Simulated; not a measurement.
# Ag2Fe2S4, PBE with on-site exact exchange: a self-consistent calculation at fixed positions

Program: an electronic-structure code (development build), plane waves with its own PAW datasets. The cell matches entry 9004979 of the Crystallography Open Database, at 1.043 times its volume per atom.

## Input

Lengths are in Å, energies in eV and positions fractional. Keys for the starting density, mixing and convergence are left out.

```yaml
crystal:
  lattice:
    - [-2.75725728, 2.75725728, 5.50117733]
    - [2.75725728, -2.75725728, 5.50117733]
    - [2.75725728, 2.75725728, -5.50117733]
  symmetry: { detect: false, time_reversal: true }
  atoms:
    - { symbol: Ag, position: [0.0, 0.0, 0.0] }
    - { symbol: Ag, position: [0.75, 0.25, 0.5] }
    - { symbol: Fe, position: [0.5, 0.5, 0.0], spin: 4.0 }
    - { symbol: Fe, position: [0.25, 0.75, 0.5], spin: 4.0 }
    - { symbol: S, position: [0.375, 0.4107, 0.5357] }
    - { symbol: S, position: [0.5893, 0.125, 0.9643] }
    - { symbol: S, position: [0.875, 0.8393, 0.4643] }
    - { symbol: S, position: [0.1607, 0.625, 0.0357] }
kpoints:
  mp_grid: { grid: [4, 4, 5], shift: [0.0, 0.0, 0.5] }
magnetization:
  spin_polarized: true
scf:
  occupations: { method: fermi_dirac }
  lower_state_search: standard
hamiltonian:
  pseudopotentials: { kind: paw }
  xc: pbe
  hubbard:
    projectors: all-electron-ortho-atomic
    sites: [{ species: Fe, l: d, exx: { coeff: 0.17 } }]
basis:
  ecutwfc: 420
```

## Result

- Free energy: -27741.5693 eV per cell, -3467.6962 eV per atom (its zero depends on the PAW datasets)
- Energy extrapolated to zero smearing: -27741.5656 eV per cell
- Valence electrons: 94
- k-points at the start of the run: 42
- Spin: collinear
- Total spin moment of the cell: about 0.0 μB

Electrons near each atom are the smooth valence density's integral over a sphere (radii in Å: Ag 1.40, Fe 1.40, S 1.32). The spheres may overlap, only waves up to 11 Å⁻¹ are summed, and the values aren't ionic charges. The spin moments are the program's own, from other spheres that don't overlap.

| Atom | Electrons | Spin moment, μB |
|---|---|---|
| Ag 1 | 18.10 | 0.00 |
| Ag 2 | 18.10 | 0.00 |
| Fe 3 | 15.46 | 3.59 |
| Fe 4 | 15.46 | -3.59 |
| S 5 | 5.48 | 0.00 |
| S 6 | 5.48 | 0.00 |
| S 7 | 5.48 | 0.00 |
| S 8 | 5.48 | 0.00 |

Long-wave Fourier components of the smooth valence density, as its integral over the cell times exp(-iG·r), in electrons:

| h k l | d, Å | Re | Im |
|---|---|---|---|
| 0 1 0 | 4.930 | 1.00 | -1.00 |
| 0 1 -1 | 4.930 | 1.00 | 1.00 |
| 1 0 0 | 4.930 | 1.00 | 1.00 |
| 1 0 -1 | 4.930 | 1.00 | -1.00 |
| 0 2 -1 | 3.181 | 49.4 | -11.3 |
| 1 1 0 | 3.181 | 49.4 | 11.3 |
| 1 1 -2 | 3.181 | 49.4 | 11.3 |
| 2 0 -1 | 3.181 | 49.4 | -11.3 |
| 1 2 -2 | 3.054 | 2.37 | -2.37 |
| 1 2 -1 | 3.054 | 2.37 | 2.37 |
| 2 1 -2 | 3.054 | 2.37 | 2.37 |
| 2 1 -1 | 3.054 | 2.37 | -2.37 |
| 1 -1 1 | 2.757 | 36.6 | 0.00 |
| 1 -1 -1 | 2.757 | 36.6 | 0.00 |

This state isn't known to be the ground state.
